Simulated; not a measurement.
# H8O4F4, a composed functional: a self-consistent calculation at fixed positions

Program: an electronic-structure code (development build), plane waves with its own PAW datasets. The cell is a known structure type with other elements put in, then strained and with its atoms displaced. It was generated, and needn't be a real material.

## Input

Lengths are in Å, energies in eV and positions fractional. Keys for the starting density, mixing and convergence are left out.

```yaml
crystal:
  lattice:
    - [9.323858, -0.26127, 0.09102]
    - [-0.079507, 2.739041, -0.049214]
    - [0.041973, -0.074576, 4.156816]
  atoms:
    - { symbol: H, position: [0.138919, 0.746367, 0.536919] }
    - { symbol: H, position: [0.362817, 0.25057, 0.026186] }
    - { symbol: H, position: [0.638066, 0.741164, 0.964339] }
    - { symbol: H, position: [0.861171, 0.260099, 0.465656] }
    - { symbol: O, position: [0.450085, 0.758297, 0.78808] }
    - { symbol: O, position: [0.052793, 0.240287, 0.288714] }
    - { symbol: O, position: [0.947727, 0.739621, 0.714532] }
    - { symbol: O, position: [0.552366, 0.251515, 0.21755] }
    - { symbol: H, position: [0.939699, 0.744374, 0.898343] }
    - { symbol: H, position: [0.560841, 0.236334, 0.405095] }
    - { symbol: H, position: [0.433959, 0.749357, 0.596464] }
    - { symbol: H, position: [0.063386, 0.251257, 0.097474] }
    - { symbol: F, position: [0.204924, 0.25061, 0.779007] }
    - { symbol: F, position: [0.295712, 0.759781, 0.279586] }
    - { symbol: F, position: [0.702887, 0.247497, 0.733886] }
    - { symbol: F, position: [0.796438, 0.749498, 0.226232] }
kpoints:
  mp_grid: { grid: [2, 7, 4], shift: [0.5, 0.0, 0.5] }
magnetization:
  spin_polarized: false
scf:
  occupations: { method: methfessel_paxton, width: 0.0142 }
  lower_state_search: "off"
hamiltonian:
  pseudopotentials: { kind: paw }
  xc: { exchange: { slater: 0.59, pbe: 0.41 }, correlation: pbe }
basis:
  ecutwfc: 420
```

## Result

- Free energy: -5496.8375 eV per cell, -343.5523 eV per atom (its zero depends on the PAW datasets)
- Energy extrapolated to zero smearing: -5496.8375 eV per cell
- Valence electrons: 60
- k-points at the start of the run: 28
- Spin: not polarised

Electrons near each atom are the smooth valence density's integral over a sphere (radii in Å: H 0.66, O 0.95, F 0.96). The spheres may overlap, only waves up to 11 Å⁻¹ are summed, and the values aren't ionic charges.

| Atom | Electrons |
|---|---|
| H 1 | 0.28 |
| H 2 | 0.28 |
| H 3 | 0.28 |
| H 4 | 0.28 |
| O 5 | 5.71 |
| O 6 | 5.71 |
| O 7 | 5.75 |
| O 8 | 5.72 |
| H 9 | 1.74 |
| H 10 | 1.65 |
| H 11 | 1.55 |
| H 12 | 1.60 |
| F 13 | 6.51 |
| F 14 | 6.50 |
| F 15 | 6.50 |
| F 16 | 6.50 |

Long-wave Fourier components of the smooth valence density, as its integral over the cell times exp(-iG·r), in electrons:

| h k l | d, Å | Re | Im |
|---|---|---|---|
| 1 0 0 | 9.311 | -0.09 | -0.01 |
| 2 0 0 | 4.656 | -2.84 | -0.14 |
| 0 0 1 | 4.154 | 0.14 | 0.10 |
| 1 0 1 | 3.820 | -2.80 | 0.21 |
| 1 0 -1 | 3.768 | -2.65 | 0.36 |
| 2 0 1 | 3.128 | 0.50 | -0.16 |
| 3 0 0 | 3.104 | -0.09 | 0.30 |
| 2 0 -1 | 3.072 | -1.03 | -0.29 |
| 0 1 0 | 2.735 | 0.49 | 0.00 |
| 1 -1 0 | 2.665 | -0.26 | -0.58 |
| 1 1 0 | 2.584 | -0.42 | -0.36 |
| 3 0 1 | 2.509 | -2.92 | 0.02 |
| 3 0 -1 | 2.465 | -2.55 | -0.39 |
| 2 -1 0 | 2.418 | 19.1 | -0.15 |

This state isn't known to be the ground state.
